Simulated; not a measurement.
# PbTiO3, a composed functional: a self-consistent calculation at fixed positions

Program: an electronic-structure code (development build), plane waves with its own PAW datasets. The cell matches entry 2107523 of the Crystallography Open Database, at 0.970 times its volume per atom.

## Input

Lengths are in Å, energies in eV and positions fractional. Keys for the starting density, mixing and convergence are left out.

```yaml
crystal:
  lattice:
    - [3.87275386, 0.0, 0.0]
    - [0.0, 3.87275386, 0.0]
    - [0.0, 0.0, 4.08323714]
  atoms:
    - { symbol: Pb, position: [0.0, 0.0, 0.0] }
    - { symbol: Ti, position: [0.5, 0.5, 0.5347], spin: 1.0 }
    - { symbol: O, position: [0.5, 0.5, 0.102] }
    - { symbol: O, position: [0.5, 0.0, 0.605] }
    - { symbol: O, position: [0.0, 0.5, 0.605] }
kpoints:
  mp_grid: { grid: [3, 3, 3], shift: [0, 0, 0] }
magnetization:
  spin_polarized: true
scf:
  occupations: { method: gaussian, width: 0.1519 }
hamiltonian:
  pseudopotentials: { kind: paw }
  xc: { exchange: pbe, correlation: pbe, exx: { coeff: 0.27 } }
basis:
  ecutwfc: 420
```

## Result

The hybrid ran on the mesh above. Its free energy and density were then corrected to a 5×5×5 mesh, by adding the change that a PBE run showed between the two meshes.

- Free energy: -16112.3867 eV per cell, -3222.4773 eV per atom (its zero depends on the PAW datasets)
- Valence electrons: 44
- k-points at the start of the run: 6
- Spin: collinear, with every site's spin moment under 0.01 μB

Electrons near each atom are the smooth valence density's integral over a sphere (radii in Å: Pb 1.40, Ti 1.40, O 0.95). The spheres may overlap, only waves up to 11 Å⁻¹ are summed, and the values aren't ionic charges.

| Atom | Electrons |
|---|---|
| Pb 1 | 11.82 |
| Ti 2 | 12.09 |
| O 3 | 5.76 |
| O 4 | 5.78 |
| O 5 | 5.78 |

Long-wave Fourier components of the smooth valence density, as its integral over the cell times exp(-iG·r), in electrons:

| h k l | d, Å | Re | Im |
|---|---|---|---|
| 0 0 1 | 4.083 | -2.99 | 5.08 |
| 0 1 0 | 3.873 | -4.30 | 0.00 |
| 1 0 0 | 3.873 | -4.30 | 0.00 |
| 0 1 1 | 2.810 | 10.1 | 1.13 |
| 0 1 -1 | 2.810 | 10.1 | -1.13 |
| 1 0 1 | 2.810 | 10.1 | 1.13 |
| 1 0 -1 | 2.810 | 10.1 | -1.13 |
| 1 1 0 | 2.739 | 9.07 | 0.00 |
| 1 -1 0 | 2.739 | 9.07 | 0.00 |
| 1 1 1 | 2.274 | 8.48 | -5.42 |
| 1 1 -1 | 2.274 | 8.48 | 5.42 |
| 1 -1 1 | 2.274 | 8.48 | -5.42 |
| 1 -1 -1 | 2.274 | 8.48 | 5.42 |
| 0 0 2 | 2.042 | 11.3 | -11.2 |

This state isn't known to be the ground state.
